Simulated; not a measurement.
# Al2N2, PBE: a self-consistent calculation at fixed positions

Program: an electronic-structure code (development build), plane waves with its own PAW datasets. The cell matches entry 9008860 of the Crystallography Open Database, at 0.999 times its volume per atom.

## Input

Lengths are in Å, energies in eV and positions fractional. Keys for the starting density, mixing and convergence are left out.

```yaml
crystal:
  lattice:
    - [3.110098, 0.0, 0.0]
    - [-1.555049, 2.693429, 0.0]
    - [0.0, 0.0, 4.976557]
  atoms:
    - { symbol: Al, position: [0.33333, 0.66667, 0.0] }
    - { symbol: Al, position: [0.66666, 0.33333, 0.5] }
    - { symbol: "N", position: [0.33333, 0.66667, 0.385] }
    - { symbol: "N", position: [0.66666, 0.33333, 0.885] }
kpoints:
  mp_grid: { grid: [7, 7, 4], shift: [0.0, 0.0, 0.5] }
magnetization:
  spin_polarized: false
scf:
  occupations: { method: fermi_dirac }
  lower_state_search: "off"
hamiltonian:
  pseudopotentials: { kind: paw }
  xc: pbe
basis:
  ecutwfc: 420
```

## Result

- Free energy: -1848.4934 eV per cell, -462.1233 eV per atom (its zero depends on the PAW datasets)
- Energy extrapolated to zero smearing: -1848.4934 eV per cell
- Valence electrons: 16
- k-points at the start of the run: 16
- Spin: not polarised

Electrons near each atom are the smooth valence density's integral over a sphere (radii in Å: Al 1.40, N 1.02). The spheres may overlap, only waves up to 11 Å⁻¹ are summed, and the values aren't ionic charges.

| Atom | Electrons |
|---|---|
| Al 1 | 3.45 |
| Al 2 | 3.45 |
| N 3 | 5.18 |
| N 4 | 5.18 |

Long-wave Fourier components of the smooth valence density, as its integral over the cell times exp(-iG·r), in electrons:

| h k l | d, Å | Re | Im |
|---|---|---|---|
| 0 1 0 | 2.693 | -3.58 | 0.00 |
| 1 0 0 | 2.693 | -3.58 | 0.00 |
| 1 -1 0 | 2.693 | -3.58 | 0.00 |
| 0 0 2 | 2.488 | 1.08 | 5.98 |
| 0 1 1 | 2.369 | 3.23 | -3.48 |
| 0 1 -1 | 2.369 | -3.23 | -3.48 |
| 1 0 1 | 2.369 | -3.23 | 3.48 |
| 1 0 -1 | 2.369 | 3.23 | 3.48 |
| 1 -1 1 | 2.369 | 3.23 | -3.48 |
| 1 -1 -1 | 2.369 | -3.23 | -3.48 |
| 0 1 2 | 1.828 | -0.15 | -1.70 |
| 0 1 -2 | 1.828 | -0.15 | 1.70 |
| 1 0 2 | 1.828 | -0.15 | -1.70 |
| 1 0 -2 | 1.828 | -0.15 | 1.70 |

This state isn't known to be the ground state.
